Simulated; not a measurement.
# Ca4C6Li2H2, PBE: a self-consistent calculation at fixed positions

Program: an electronic-structure code (development build), plane waves with its own PAW datasets. The cell is a slab in vacuum. It was generated, and needn't be a real material.

## Input

Lengths are in Å, energies in eV and positions fractional. Keys for the starting density, mixing and convergence are left out.

```yaml
crystal:
  lattice:
    - [3.78926, 0.0, 0.0]
    - [-0.108869, 9.66145, 0.0]
    - [0.0, 0.0, 12.787458]
  atoms:
    - { symbol: Ca, position: [0.513142, 0.348661, 0.116895] }
    - { symbol: Ca, position: [0.489873, 0.651892, 0.263945] }
    - { symbol: Ca, position: [0.567564, 0.964505, 0.135075] }
    - { symbol: Ca, position: [0.548795, 0.159584, 0.36749] }
    - { symbol: C, position: [0.052156, 0.794728, 0.119315] }
    - { symbol: C, position: [0.003921, 0.158957, 0.22089] }
    - { symbol: C, position: [0.062862, 0.528869, 0.124166] }
    - { symbol: C, position: [0.022869, 0.154656, 0.015792] }
    - { symbol: C, position: [0.008151, 0.147422, 0.108664] }
    - { symbol: C, position: [0.997237, 0.654635, 0.123808] }
    - { symbol: Li, position: [0.034373, 0.41997, 0.317648] }
    - { symbol: Li, position: [0.009171, 0.908394, 0.304949] }
    - { symbol: H, position: [0.496208, 0.412099, 0.315099] }
    - { symbol: H, position: [0.573691, 0.912693, 0.303255] }
kpoints:
  mp_grid: { grid: [5, 2, 1], shift: [0.0, 0.5, 0.0] }
magnetization:
  spin_polarized: false
scf:
  occupations: { method: fermi_dirac }
  lower_state_search: "off"
hamiltonian:
  pseudopotentials: { kind: paw }
  xc: pbe
basis:
  ecutwfc: 420
```

## Result

- Free energy: -9209.7331 eV per cell, -657.8381 eV per atom (its zero depends on the PAW datasets)
- Energy extrapolated to zero smearing: -9209.6232 eV per cell
- Valence electrons: 72
- k-points at the start of the run: 5
- Spin: not polarised

Electrons near each atom are the smooth valence density's integral over a sphere (radii in Å: Ca 1.40, C 1.06, Li 1.40, H 0.66). The spheres may overlap, only waves up to 11 Å⁻¹ are summed, and the values aren't ionic charges.

| Atom | Electrons |
|---|---|
| Ca 1 | 8.43 |
| Ca 2 | 8.50 |
| Ca 3 | 8.55 |
| Ca 4 | 8.43 |
| C 5 | 3.97 |
| C 6 | 3.85 |
| C 7 | 4.28 |
| C 8 | 4.27 |
| C 9 | 4.85 |
| C 10 | 4.73 |
| Li 11 | 2.71 |
| Li 12 | 2.83 |
| H 13 | 0.64 |
| H 14 | 0.66 |

Long-wave Fourier components of the smooth valence density, as its integral over the cell times exp(-iG·r), in electrons:

| h k l | d, Å | Re | Im |
|---|---|---|---|
| 0 0 1 | 12.787 | 19.6 | -52.0 |
| 0 1 0 | 9.661 | 4.96 | -7.50 |
| 0 1 1 | 7.709 | -1.34 | -2.03 |
| 0 1 -1 | 7.709 | 2.01 | 1.43 |
| 0 0 2 | 6.394 | -13.5 | -18.3 |
| 0 1 2 | 5.332 | 6.52 | -5.58 |
| 0 1 -2 | 5.332 | -0.76 | -8.48 |
| 0 2 0 | 4.831 | -2.62 | -9.43 |
| 0 2 1 | 4.519 | -5.18 | 3.61 |
| 0 2 -1 | 4.519 | 7.12 | 1.61 |
| 0 0 3 | 4.263 | -3.37 | -11.7 |
| 0 1 3 | 3.900 | -7.59 | -8.97 |
| 0 1 -3 | 3.900 | 10.1 | -1.35 |
| 0 2 2 | 3.854 | 5.88 | -0.50 |

This state isn't known to be the ground state.
